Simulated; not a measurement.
# CaF6Pd, a composed functional: a self-consistent calculation at fixed positions

Program: an electronic-structure code (development build), plane waves with its own PAW datasets. The cell is strained, with displaced atoms. It was generated, and needn't be a real material.

## Input

Lengths are in Å, energies in eV and positions fractional. Keys for the starting density, mixing and convergence are left out.

```yaml
crystal:
  lattice:
    - [2.595412, 4.539487, -0.019127]
    - [-2.610153, 4.547997, 0.000202]
    - [-2.623352, 1.508594, 4.898902]
  atoms:
    - { symbol: Ca, position: [0.55258, 0.930006, 0.521751] }
    - { symbol: F, position: [0.228113, 0.917302, 0.784837] }
    - { symbol: F, position: [0.900319, 0.490062, 0.747474] }
    - { symbol: F, position: [0.62443, 0.119792, 0.738643] }
    - { symbol: F, position: [0.750654, 0.1805, 0.184201] }
    - { symbol: F, position: [0.085522, 0.501752, 0.267721] }
    - { symbol: F, position: [0.360629, 0.931782, 0.213186] }
    - { symbol: Pd, position: [0.956329, 0.980487, 0.019554] }
kpoints:
  mp_grid: { grid: [4, 5, 4], shift: [0.0, 0.0, 0.0] }
magnetization:
  spin_polarized: false
scf:
  occupations: { method: fermi_dirac }
  lower_state_search: "off"
hamiltonian:
  pseudopotentials: { kind: paw }
  xc: { exchange: { rpbe: 0.77, rpw86: 0.23 }, correlation: lda }
basis:
  ecutwfc: 420
```

## Result

- Free energy: -13810.5441 eV per cell, -1726.3180 eV per atom (its zero depends on the PAW datasets)
- Energy extrapolated to zero smearing: -13810.5215 eV per cell
- Valence electrons: 70
- k-points at the start of the run: 42
- Spin: not polarised

Electrons near each atom are the smooth valence density's integral over a sphere (radii in Å: Ca 1.40, F 0.96, Pd 1.40). The spheres may overlap, only waves up to 11 Å⁻¹ are summed, and the values aren't ionic charges.

| Atom | Electrons |
|---|---|
| Ca 1 | 9.24 |
| F 2 | 6.71 |
| F 3 | 6.75 |
| F 4 | 6.72 |
| F 5 | 6.84 |
| F 6 | 6.65 |
| F 7 | 6.67 |
| Pd 8 | 17.86 |

Long-wave Fourier components of the smooth valence density, as its integral over the cell times exp(-iG·r), in electrons:

| h k l | d, Å | Re | Im |
|---|---|---|---|
| 0 0 1 | 4.892 | 11.2 | -0.10 |
| 1 1 0 | 4.346 | 3.08 | 1.63 |
| 0 1 1 | 4.328 | 10.2 | -0.97 |
| 1 0 0 | 4.301 | 9.47 | 6.11 |
| 1 0 -1 | 3.857 | 21.7 | 3.73 |
| 1 1 1 | 3.856 | 24.9 | 1.69 |
| 0 1 0 | 3.843 | 24.8 | 0.10 |
| 1 1 -1 | 2.861 | 15.7 | 4.63 |
| 0 1 2 | 2.856 | 8.53 | -1.09 |
| 1 0 1 | 2.835 | 11.1 | -0.74 |
| 1 2 1 | 2.622 | 0.14 | 6.10 |
| 2 1 0 | 2.614 | -2.68 | 6.14 |
| 1 -1 -1 | 2.603 | 1.94 | -2.94 |
| 1 0 -2 | 2.470 | -4.02 | 2.80 |

This state isn't known to be the ground state.
